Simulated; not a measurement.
# Tl4Ru4SeHg, a composed functional: a self-consistent calculation at fixed positions

Program: an electronic-structure code (development build), plane waves with its own PAW datasets. The cell is a stack of two films. It was generated, and needn't be a real material.

## Input

Lengths are in Å, energies in eV and positions fractional. Keys for the starting density, mixing and convergence are left out.

```yaml
crystal:
  lattice:
    - [4.446557, -0.057454, -0.053227]
    - [-2.173521, -3.903589, -0.031955]
    - [-0.191042, 0.242735, 15.927663]
  atoms:
    - { symbol: Tl, position: [0.152158, 0.491011, 0.048415] }
    - { symbol: Tl, position: [0.255952, 0.574282, 0.427252] }
    - { symbol: Tl, position: [0.878962, 0.865568, 0.235876] }
    - { symbol: Tl, position: [0.838046, 0.845757, 0.59261] }
    - { symbol: Ru, position: [0.540715, 0.228266, 0.339472] }
    - { symbol: Ru, position: [0.48288, 0.213922, 0.673362] }
    - { symbol: Ru, position: [0.577022, 0.199187, 0.122233] }
    - { symbol: Ru, position: [0.534385, 0.226533, 0.510795] }
    - { symbol: Se, position: [0.954075, 0.684192, 0.907972] }
    - { symbol: Hg, position: [0.566246, 0.059235, 0.832408] }
kpoints:
  mp_grid: { grid: [5, 5, 2], shift: [0.0, 0.0, 0.5] }
magnetization:
  spin_polarized: false
scf:
  occupations: { method: fermi_dirac }
  lower_state_search: "off"
hamiltonian:
  pseudopotentials: { kind: paw }
  xc: { exchange: rpbe, correlation: pbe }
basis:
  ecutwfc: 420
```

## Result

- Free energy: -88673.7179 eV per cell, -8867.3718 eV per atom (its zero depends on the PAW datasets)
- Energy extrapolated to zero smearing: -88673.4565 eV per cell
- Valence electrons: 152
- k-points at the start of the run: 25
- Spin: not polarised

Electrons near each atom are the smooth valence density's integral over a sphere (radii in Å: Tl 1.40, Ru 1.40, Se 1.40, Hg 1.40). The spheres may overlap, only waves up to 11 Å⁻¹ are summed, and the values aren't ionic charges.

| Atom | Electrons |
|---|---|
| Tl 1 | 11.32 |
| Tl 2 | 11.32 |
| Tl 3 | 11.18 |
| Tl 4 | 11.33 |
| Ru 5 | 14.77 |
| Ru 6 | 14.82 |
| Ru 7 | 14.80 |
| Ru 8 | 14.96 |
| Se 9 | 14.89 |
| Hg 10 | 18.54 |

Long-wave Fourier components of the smooth valence density, as its integral over the cell times exp(-iG·r), in electrons:

| h k l | d, Å | Re | Im |
|---|---|---|---|
| 0 0 1 | 15.919 | -5.84 | 1.42 |
| 0 0 2 | 7.960 | 6.79 | 3.87 |
| 0 0 3 | 5.306 | -11.4 | 4.77 |
| 0 0 4 | 3.980 | -24.9 | -9.12 |
| 0 1 0 | 3.930 | 12.8 | -22.6 |
| 1 0 0 | 3.911 | -30.8 | 16.9 |
| 0 1 -1 | 3.842 | 0.76 | 1.70 |
| 1 0 -1 | 3.830 | 24.3 | 6.45 |
| 1 -1 0 | 3.828 | -25.6 | -37.9 |
| 0 1 1 | 3.789 | -7.46 | 23.1 |
| 1 0 1 | 3.767 | 16.2 | -2.70 |
| 1 -1 -1 | 3.727 | -21.8 | 11.9 |
| 1 -1 1 | 3.717 | -7.77 | -1.03 |
| 0 1 -2 | 3.566 | -11.0 | 8.93 |

This state isn't known to be the ground state.
